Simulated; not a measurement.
# Ca2Mo2O8, r2SCAN +U: a self-consistent calculation at fixed positions

Program: an electronic-structure code (development build), plane waves with its own PAW datasets. The cell is strained, with displaced atoms. It was generated, and needn't be a real material.

## Input

Lengths are in Å, energies in eV and positions fractional. Keys for the starting density, mixing and convergence are left out.

```yaml
crystal:
  lattice:
    - [-2.53001466, 5.2835008, 2.5579242]
    - [2.45502144, -5.26047837, 2.51874399]
    - [2.52474977, 5.25801703, -2.50947497]
  atoms:
    - { symbol: Ca, position: [0.61311931, 0.24251195, 0.86498168] }
    - { symbol: Ca, position: [0.39158427, 0.76282325, 0.13184949] }
    - { symbol: Mo, position: [0.13593416, 0.24262682, 0.36777544] }
    - { symbol: Mo, position: [0.87272708, 0.72706674, 0.61106797] }
    - { symbol: O, position: [0.1544393, 0.10046765, 0.86970452] }
    - { symbol: O, position: [0.73068661, 0.37327829, 0.5702915] }
    - { symbol: O, position: [0.84347327, 0.89172921, 0.11896908] }
    - { symbol: O, position: [0.24604922, 0.59126346, 0.39787637] }
    - { symbol: O, position: [0.03171892, 0.31491834, 0.71435704] }
    - { symbol: O, position: [0.42586885, 0.18741542, 0.21599968] }
    - { symbol: O, position: [0.97013002, 0.69565923, 0.3107151] }
    - { symbol: O, position: [0.57559715, 0.79600549, 0.77714161] }
kpoints:
  mp_grid: { grid: [4, 5, 4], shift: [0.0, 0.5, 0.5] }
magnetization:
  spin_polarized: false
scf:
  occupations: { method: fermi_dirac }
  lower_state_search: "off"
hamiltonian:
  pseudopotentials: { kind: paw }
  xc: r2scan
  hubbard:
    projectors: atomic
    sites: [{ species: Mo, l: d, u: 3.9, j: 0.49 }]
basis:
  ecutwfc: 500
```

## Result

- Free energy: -18126.2557 eV per cell, -1510.5213 eV per atom (its zero depends on the PAW datasets)
- Energy extrapolated to zero smearing: -18126.2557 eV per cell
- Valence electrons: 96
- k-points at the start of the run: 40
- Spin: not polarised

Electrons near each atom are the smooth valence density's integral over a sphere (radii in Å: Ca 1.40, Mo 1.40, O 0.95). The spheres may overlap, only waves up to 11 Å⁻¹ are summed, and the values aren't ionic charges.

| Atom | Electrons |
|---|---|
| Ca 1 | 8.69 |
| Ca 2 | 8.80 |
| Mo 3 | 14.87 |
| Mo 4 | 15.74 |
| O 5 | 6.07 |
| O 6 | 6.11 |
| O 7 | 6.03 |
| O 8 | 5.95 |
| O 9 | 5.77 |
| O 10 | 5.79 |
| O 11 | 5.93 |
| O 12 | 5.75 |

Eigenvalues of the Hubbard occupation matrices (for one spin):

- Mo 3 4d: 0.58 0.58 0.62 0.63 0.66
- Mo 4 4d: 0.58 0.60 0.62 0.66 0.68

Long-wave Fourier components of the smooth valence density, as its integral over the cell times exp(-iG·r), in electrons:

| h k l | d, Å | Re | Im |
|---|---|---|---|
| 1 -1 1 | 5.271 | 0.47 | 1.75 |
| 1 0 0 | 4.590 | 8.90 | -0.23 |
| 0 1 -1 | 4.558 | 11.9 | 0.67 |
| 1 -1 0 | 4.504 | 7.19 | -1.74 |
| 0 0 1 | 4.501 | -7.45 | -1.12 |
| 1 0 -1 | 3.578 | 1.57 | -0.59 |
| 0 1 0 | 3.532 | -0.09 | -0.43 |
| 2 -1 0 | 2.970 | 30.7 | -1.84 |
| 0 1 -2 | 2.951 | -21.8 | 1.98 |
| 1 0 1 | 2.942 | -27.7 | -0.92 |
| 1 -2 1 | 2.926 | 27.6 | -1.57 |
| 2 -1 1 | 2.902 | -2.66 | 0.78 |
| 1 -2 2 | 2.877 | -5.00 | 1.57 |
| 2 -2 1 | 2.872 | 9.68 | -1.76 |

This state isn't known to be the ground state.
